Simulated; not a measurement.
# Ge2Ag2Ba, a composed functional: a self-consistent calculation at fixed positions

Program: an electronic-structure code (development build), plane waves with its own PAW datasets. The cell is a slab in vacuum. It was generated, and needn't be a real material.

## Input

Lengths are in Å, energies in eV and positions fractional. Keys for the starting density, mixing and convergence are left out.

```yaml
crystal:
  lattice:
    - [4.666459, 0.0, 0.0]
    - [-2.718007, 6.117598, 0.0]
    - [0.0, 0.0, 20.15359893]
  atoms:
    - { symbol: Ge, position: [0.718281, 0.464169, 0.5782391] }
    - { symbol: Ge, position: [0.406635, 0.791369, 0.4217609] }
    - { symbol: Ag, position: [0.797136, 0.565601, 0.4479063] }
    - { symbol: Ag, position: [0.331296, 0.695302, 0.55490149] }
    - { symbol: Ba, position: [0.061796, 0.128941, 0.50266232] }
kpoints:
  mp_grid: { grid: [4, 3, 1], shift: [0.0, 0.5, 0.0] }
magnetization:
  spin_polarized: false
scf:
  occupations: { method: cold, width: 0.2774 }
  lower_state_search: "off"
hamiltonian:
  pseudopotentials: { kind: paw }
  xc: { exchange: { slater: 0.17, b88: 0.83 }, correlation: pbesol }
efield:
  axis: 3
  dipole_correction: true
  amplitude: 0.026
basis:
  ecutwfc: 420
```

## Result

- Free energy: -29684.2414 eV per cell, -5936.8483 eV per atom (its zero depends on the PAW datasets)
- Energy extrapolated to zero smearing: -29684.2396 eV per cell
- Valence electrons: 76
- k-points at the start of the run: 7
- Spin: not polarised

Electrons near each atom are the smooth valence density's integral over a sphere (radii in Å: Ge 1.40, Ag 1.40, Ba 1.40). The spheres may overlap, only waves up to 11 Å⁻¹ are summed, and the values aren't ionic charges.

| Atom | Electrons |
|---|---|
| Ge 1 | 12.64 |
| Ge 2 | 12.62 |
| Ag 3 | 18.00 |
| Ag 4 | 17.99 |
| Ba 5 | 7.35 |

Long-wave Fourier components of the smooth valence density, as its integral over the cell times exp(-iG·r), in electrons:

| h k l | d, Å | Re | Im |
|---|---|---|---|
| 0 0 1 | 20.154 | -69.6 | 0.47 |
| 0 0 2 | 10.077 | 52.3 | -0.79 |
| 0 0 3 | 6.718 | -28.7 | 0.88 |
| 0 1 0 | 6.118 | -25.5 | 27.1 |
| 0 1 1 | 5.854 | 26.9 | -28.6 |
| 0 1 -1 | 5.854 | 19.2 | -20.3 |
| 0 1 2 | 5.229 | -22.8 | 24.0 |
| 0 1 -2 | 5.229 | -10.1 | 10.7 |
| 0 0 4 | 5.038 | 4.65 | -0.70 |
| 0 1 3 | 4.523 | 13.9 | -14.2 |
| 0 1 -3 | 4.523 | 0.82 | -0.86 |
| 1 -1 0 | 4.446 | -12.2 | -5.31 |
| 1 -1 1 | 4.342 | 10.7 | 4.69 |
| 1 -1 -1 | 4.342 | 10.6 | 4.73 |

This state isn't known to be the ground state.
